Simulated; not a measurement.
# Cu2P2I2, PBE: a self-consistent calculation at fixed positions

Program: an electronic-structure code (development build), plane waves with its own PAW datasets. The cell is a known structure type with other elements put in, then strained and with its atoms displaced. It was generated, and needn't be a real material.

## Input

Lengths are in Å, energies in eV and positions fractional. Keys for the starting density, mixing and convergence are left out.

```yaml
crystal:
  lattice:
    - [4.523371, -0.002055, -0.008618]
    - [-0.002055, 4.552307, -0.102349]
    - [-0.013572, -0.161185, 6.999949]
  atoms:
    - { symbol: Cu, position: [0.00459, 0.993573, 0.008217] }
    - { symbol: Cu, position: [0.46188, 0.479029, 0.015329] }
    - { symbol: P, position: [0.504527, 0.999089, 0.670409] }
    - { symbol: P, position: [0.01668, 0.484368, 0.338398] }
    - { symbol: I, position: [0.491055, 0.002694, 0.259167] }
    - { symbol: I, position: [0.988533, 0.503333, 0.751548] }
kpoints:
  mp_grid: { grid: [4, 4, 3], shift: [0.5, 0.5, 0.0] }
magnetization:
  spin_polarized: false
scf:
  occupations: { method: fermi_dirac, width: 0.0813 }
  lower_state_search: "off"
hamiltonian:
  pseudopotentials: { kind: paw }
  xc: pbe
basis:
  ecutwfc: 420
```

## Result

- Free energy: -29781.4163 eV per cell, -4963.5694 eV per atom (its zero depends on the PAW datasets)
- Energy extrapolated to zero smearing: -29781.3630 eV per cell
- Valence electrons: 82
- k-points at the start of the run: 24
- Spin: not polarised

Electrons near each atom are the smooth valence density's integral over a sphere (radii in Å: Cu 1.40, P 1.39, I 1.40). The spheres may overlap, only waves up to 11 Å⁻¹ are summed, and the values aren't ionic charges.

| Atom | Electrons |
|---|---|
| Cu 1 | 18.12 |
| Cu 2 | 18.12 |
| P 3 | 3.94 |
| P 4 | 3.96 |
| I 5 | 14.94 |
| I 6 | 14.93 |

Long-wave Fourier components of the smooth valence density, as its integral over the cell times exp(-iG·r), in electrons:

| h k l | d, Å | Re | Im |
|---|---|---|---|
| 0 0 1 | 6.995 | 30.8 | -2.50 |
| 0 1 0 | 4.549 | 0.14 | -1.75 |
| 1 0 0 | 4.523 | 0.45 | -4.48 |
| 0 1 -1 | 3.895 | 0.35 | 17.5 |
| 1 0 -1 | 3.805 | 3.38 | -24.0 |
| 1 0 1 | 3.792 | -1.01 | 15.9 |
| 0 1 1 | 3.736 | -1.33 | -19.8 |
| 0 0 2 | 3.497 | 5.74 | -2.92 |
| 1 -1 0 | 3.209 | 4.85 | -0.72 |
| 1 1 0 | 3.206 | 3.87 | 4.72 |
| 1 1 -1 | 2.954 | 29.2 | 7.48 |
| 1 -1 1 | 2.950 | 31.2 | -1.83 |
| 1 -1 -1 | 2.885 | 29.8 | 2.52 |
| 1 1 1 | 2.877 | 30.0 | 3.25 |

This state isn't known to be the ground state.
